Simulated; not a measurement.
# DyYSb2Pt2, PBE: a self-consistent calculation at fixed positions

Program: an electronic-structure code (development build), plane waves with its own PAW datasets. The cell is a crystal's, with a point defect. It was generated, and needn't be a real material.

## Input

Lengths are in Å, energies in eV and positions fractional. Keys for the starting density, mixing and convergence are left out.

```yaml
crystal:
  lattice:
    - [-3.253847, 6.505805, 3.235344]
    - [3.251743, -0.016901, 3.267043]
    - [3.238952, 3.24751, -0.004109]
  atoms:
    - { symbol: Dy, position: [0.238674, 0.785393, 0.512374] }
    - { symbol: "Y", position: [0.740954, 0.245653, 0.508883] }
    - { symbol: Sb, position: [0.982657, 0.933971, 0.03752] }
    - { symbol: Sb, position: [0.506623, 0.568097, 0.939869] }
    - { symbol: Pt, position: [0.121765, 0.328247, 0.283722] }
    - { symbol: Pt, position: [0.648928, 0.847485, 0.198919] }
kpoints:
  mp_grid: { grid: [3, 5, 5], shift: [0.0, 0.0, 0.5] }
magnetization:
  spin_polarized: false
scf:
  occupations: { method: fermi_dirac }
  lower_state_search: "off"
hamiltonian:
  pseudopotentials: { kind: paw }
  xc: pbe
basis:
  ecutwfc: 420
```

## Result

- Free energy: -52470.5165 eV per cell, -8745.0861 eV per atom (its zero depends on the PAW datasets)
- Energy extrapolated to zero smearing: -52470.0993 eV per cell
- Valence electrons: 97
- k-points at the start of the run: 38
- Spin: not polarised

Electrons near each atom are the smooth valence density's integral over a sphere (radii in Å: Dy 1.40, Y 1.40, Sb 1.40, Pt 1.40). The spheres may overlap, only waves up to 11 Å⁻¹ are summed, and the values aren't ionic charges.

| Atom | Electrons |
|---|---|
| Dy 1 | 18.08 |
| Y 2 | 9.16 |
| Sb 3 | 13.31 |
| Sb 4 | 13.27 |
| Pt 5 | 17.18 |
| Pt 6 | 17.35 |

Long-wave Fourier components of the smooth valence density, as its integral over the cell times exp(-iG·r), in electrons:

| h k l | d, Å | Re | Im |
|---|---|---|---|
| 1 0 0 | 7.501 | 2.82 | -4.82 |
| 0 1 0 | 3.943 | 4.91 | 15.6 |
| 1 0 1 | 3.925 | -2.77 | 6.57 |
| 0 1 1 | 3.914 | -1.80 | -0.11 |
| 1 -1 0 | 3.775 | 6.84 | 21.3 |
| 0 0 1 | 3.755 | 0.17 | -22.0 |
| 2 0 0 | 3.750 | -3.70 | -26.8 |
| 1 1 1 | 3.749 | -6.08 | 30.3 |
| 1 1 0 | 3.261 | 12.8 | -4.97 |
| 2 0 1 | 3.254 | 14.4 | 5.53 |
| 1 -1 -1 | 3.246 | 16.1 | 12.5 |
| 2 -1 0 | 2.994 | -4.70 | 4.02 |
| 1 0 -1 | 2.981 | -5.72 | 19.8 |
| 2 1 1 | 2.980 | 2.40 | 11.3 |

This state isn't known to be the ground state.
